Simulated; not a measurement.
# Li4Te2O6, a composed functional: a self-consistent calculation at fixed positions

Program: an electronic-structure code (development build), plane waves with its own PAW datasets. The cell matches entry 1537117 of the Crystallography Open Database, at 1.006 times its volume per atom.

## Input

Lengths are in Å, energies in eV and positions fractional. Keys for the starting density, mixing and convergence are left out.

```yaml
crystal:
  lattice:
    - [2.53532449, 4.79005971, 0.0]
    - [2.53532449, -4.79005971, 0.0]
    - [1.31776747, 0.0, -13.68558139]
  atoms:
    - { symbol: Li, position: [0.9587, 0.6381, 0.0651] }
    - { symbol: Li, position: [0.3619, 0.0413, 0.9349] }
    - { symbol: Li, position: [0.0413, 0.3619, 0.9349] }
    - { symbol: Li, position: [0.6381, 0.9587, 0.0651] }
    - { symbol: Te, position: [0.2604, 0.2604, 0.1604] }
    - { symbol: Te, position: [0.7396, 0.7396, 0.8396] }
    - { symbol: O, position: [0.3334, 0.0338, 0.0815] }
    - { symbol: O, position: [0.9662, 0.6666, 0.9185] }
    - { symbol: O, position: [0.6666, 0.9662, 0.9185] }
    - { symbol: O, position: [0.0338, 0.3334, 0.0815] }
    - { symbol: O, position: [0.6414, 0.6414, 0.136] }
    - { symbol: O, position: [0.3586, 0.3586, 0.864] }
kpoints:
  mp_grid: { grid: [4, 4, 2], shift: [0.0, 0.0, 0.5] }
magnetization:
  spin_polarized: false
scf:
  occupations: { method: methfessel_paxton, width: 0.0101 }
  lower_state_search: "off"
hamiltonian:
  pseudopotentials: { kind: paw }
  xc: { exchange: { slater: 0.23, rpw86: 0.77 }, correlation: pbe }
basis:
  ecutwfc: 420
```

## Result

- Free energy: -18167.9513 eV per cell, -1513.9959 eV per atom (its zero depends on the PAW datasets)
- Energy extrapolated to zero smearing: -18167.9513 eV per cell
- Valence electrons: 80
- k-points at the start of the run: 10
- Spin: not polarised

Electrons near each atom are the smooth valence density's integral over a sphere (radii in Å: Li 1.40, Te 1.40, O 0.95). The spheres may overlap, only waves up to 11 Å⁻¹ are summed, and the values aren't ionic charges.

| Atom | Electrons |
|---|---|
| Li 1 | 3.63 |
| Li 2 | 3.63 |
| Li 3 | 3.63 |
| Li 4 | 3.63 |
| Te 5 | 14.73 |
| Te 6 | 14.73 |
| O 7 | 5.75 |
| O 8 | 5.75 |
| O 9 | 5.75 |
| O 10 | 5.75 |
| O 11 | 5.67 |
| O 12 | 5.67 |

Long-wave Fourier components of the smooth valence density, as its integral over the cell times exp(-iG·r), in electrons:

| h k l | d, Å | Re | Im |
|---|---|---|---|
| 0 0 1 | 13.686 | 55.7 | 0.00 |
| 0 0 2 | 6.843 | 5.53 | 0.00 |
| 1 -1 0 | 4.790 | 25.0 | 0.00 |
| 0 0 3 | 4.562 | -29.2 | 0.00 |
| 1 -1 1 | 4.521 | 10.5 | 0.00 |
| 1 -1 -1 | 4.521 | 10.5 | 0.00 |
| 1 0 0 | 4.465 | -1.74 | 0.00 |
| 0 1 0 | 4.465 | -1.74 | 0.00 |
| 1 0 1 | 4.356 | -16.8 | 0.00 |
| 0 1 1 | 4.356 | -16.8 | 0.00 |
| 1 0 -1 | 4.143 | 17.4 | 0.00 |
| 0 1 -1 | 4.143 | 17.4 | 0.00 |
| 1 -1 2 | 3.924 | -17.0 | 0.00 |
| 1 -1 -2 | 3.924 | -17.0 | 0.00 |

This state isn't known to be the ground state.
